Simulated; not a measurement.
# B2Rb6P4, PBE: a self-consistent calculation at fixed positions

Program: an electronic-structure code (development build), plane waves with its own PAW datasets. The cell is strained, with displaced atoms. It was generated, and needn't be a real material.

## Input

Lengths are in Å, energies in eV and positions fractional. Keys for the starting density, mixing and convergence are left out.

```yaml
crystal:
  lattice:
    - [5.118396, 4.729749, -0.02809]
    - [4.878099, -4.481537, 0.03572]
    - [3.456397, 0.146978, -8.705556]
  atoms:
    - { symbol: B, position: [0.215208, 0.787748, 0.744837] }
    - { symbol: B, position: [0.785195, 0.216405, 0.245599] }
    - { symbol: Rb, position: [0.149929, 0.848016, 0.248746] }
    - { symbol: Rb, position: [0.837457, 0.157302, 0.747956] }
    - { symbol: P, position: [0.092291, 0.655142, 0.648012] }
    - { symbol: P, position: [0.341515, 0.903848, 0.845188] }
    - { symbol: P, position: [0.897051, 0.343855, 0.361574] }
    - { symbol: P, position: [0.662298, 0.088507, 0.149297] }
    - { symbol: Rb, position: [0.343576, 0.252833, 0.483301] }
    - { symbol: Rb, position: [0.759743, 0.65572, 0.015742] }
    - { symbol: Rb, position: [0.663971, 0.758867, 0.518007] }
    - { symbol: Rb, position: [0.240026, 0.349383, 0.983514] }
kpoints:
  mp_grid: { grid: [3, 3, 2], shift: [0.5, 0.0, 0.5] }
magnetization:
  spin_polarized: false
scf:
  occupations: { method: gaussian, width: 0.1308 }
  lower_state_search: "off"
hamiltonian:
  pseudopotentials: { kind: paw }
  xc: pbe
basis:
  ecutwfc: 420
```

## Result

- Free energy: -22943.1958 eV per cell, -1911.9330 eV per atom (its zero depends on the PAW datasets)
- Energy extrapolated to zero smearing: -22943.1958 eV per cell
- Valence electrons: 80
- k-points at the start of the run: 9
- Spin: not polarised

Electrons near each atom are the smooth valence density's integral over a sphere (radii in Å: B 1.15, Rb 1.40, P 1.39). The spheres may overlap, only waves up to 11 Å⁻¹ are summed, and the values aren't ionic charges.

| Atom | Electrons |
|---|---|
| B 1 | 3.00 |
| B 2 | 2.91 |
| Rb 3 | 7.46 |
| Rb 4 | 7.46 |
| P 5 | 4.61 |
| P 6 | 4.64 |
| P 7 | 4.52 |
| P 8 | 4.63 |
| Rb 9 | 7.46 |
| Rb 10 | 7.47 |
| Rb 11 | 7.47 |
| Rb 12 | 7.46 |

Long-wave Fourier components of the smooth valence density, as its integral over the cell times exp(-iG·r), in electrons:

| h k l | d, Å | Re | Im |
|---|---|---|---|
| 0 0 1 | 8.708 | -0.48 | 0.38 |
| 1 0 0 | 6.679 | 4.89 | 0.80 |
| 0 1 0 | 6.403 | 3.73 | 0.13 |
| 1 0 1 | 6.182 | 4.43 | -0.62 |
| 0 1 1 | 5.889 | -4.12 | 0.11 |
| 1 1 1 | 4.916 | 0.09 | -0.48 |
| 1 0 -1 | 4.712 | -0.39 | 0.07 |
| 0 1 -1 | 4.646 | 0.46 | 0.46 |
| 1 1 0 | 4.644 | -4.32 | 1.04 |
| 1 -1 0 | 4.601 | -1.21 | 0.02 |
| 0 0 2 | 4.354 | 3.67 | -0.49 |
| 1 0 2 | 4.215 | -6.75 | -0.03 |
| 0 1 2 | 4.094 | -8.26 | -0.75 |
| 1 -1 1 | 4.092 | -6.81 | -0.56 |

This state isn't known to be the ground state.
